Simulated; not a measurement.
# MgCl2O2H4, r2SCAN: a self-consistent calculation at fixed positions

Program: an electronic-structure code (development build), plane waves with its own PAW datasets. The cell is strained, with displaced atoms. It was generated, and needn't be a real material.

## Input

Lengths are in Å, energies in eV and positions fractional. Keys for the starting density, mixing and convergence are left out.

```yaml
crystal:
  lattice:
    - [3.693575, 4.289555, 0.003128]
    - [3.672951, -4.271731, -0.183676]
    - [0.654621, -0.077377, -3.624002]
  atoms:
    - { symbol: Mg, position: [0.999579, 0.996417, 0.003093] }
    - { symbol: Cl, position: [0.245391, 0.238607, 0.434417] }
    - { symbol: Cl, position: [0.754406, 0.755665, 0.570941] }
    - { symbol: O, position: [0.234133, 0.764233, 0.002591] }
    - { symbol: O, position: [0.762571, 0.230878, 0.007674] }
    - { symbol: H, position: [0.391896, 0.769702, 0.854756] }
    - { symbol: H, position: [0.226772, 0.607061, 0.145907] }
    - { symbol: H, position: [0.614751, 0.229405, 0.145811] }
    - { symbol: H, position: [0.773383, 0.392113, 0.850372] }
kpoints:
  mp_grid: { grid: [3, 4, 5], shift: [0.0, 0.0, 0.0] }
magnetization:
  spin_polarized: false
scf:
  occupations: { method: fermi_dirac, width: 0.0272 }
  lower_state_search: "off"
hamiltonian:
  pseudopotentials: { kind: paw }
  xc: r2scan
basis:
  ecutwfc: 500
```

## Result

- Free energy: -5302.1865 eV per cell, -589.1318 eV per atom (its zero depends on the PAW datasets)
- Energy extrapolated to zero smearing: -5302.1865 eV per cell
- Valence electrons: 40
- k-points at the start of the run: 31
- Spin: not polarised

Electrons near each atom are the smooth valence density's integral over a sphere (radii in Å: Mg 1.40, Cl 1.28, O 0.95, H 0.66). The spheres may overlap, only waves up to 11 Å⁻¹ are summed, and the values aren't ionic charges.

| Atom | Electrons |
|---|---|
| Mg 1 | 9.24 |
| Cl 2 | 6.29 |
| Cl 3 | 6.29 |
| O 4 | 6.06 |
| O 5 | 6.08 |
| H 6 | 0.98 |
| H 7 | 1.10 |
| H 8 | 1.14 |
| H 9 | 1.00 |

Long-wave Fourier components of the smooth valence density, as its integral over the cell times exp(-iG·r), in electrons:

| h k l | d, Å | Re | Im |
|---|---|---|---|
| 1 0 0 | 5.552 | 9.01 | 0.05 |
| 0 1 0 | 5.481 | 9.40 | 0.21 |
| 1 -1 0 | 4.277 | 5.75 | -0.26 |
| 1 1 0 | 3.608 | 9.98 | 0.28 |
| 0 0 1 | 3.604 | 10.9 | -0.33 |
| 0 1 1 | 3.299 | 3.73 | 0.00 |
| 1 0 1 | 3.215 | 4.11 | -0.09 |
| 1 0 -1 | 2.862 | 10.0 | 0.24 |
| 1 1 1 | 2.855 | 23.1 | -0.01 |
| 1 -1 -1 | 2.818 | -8.41 | -0.23 |
| 0 1 -1 | 2.788 | 10.1 | 0.42 |
| 2 0 0 | 2.776 | -8.72 | -0.16 |
| 0 2 0 | 2.740 | -8.40 | -0.18 |
| 1 -1 1 | 2.699 | -7.82 | 0.26 |

This state isn't known to be the ground state.
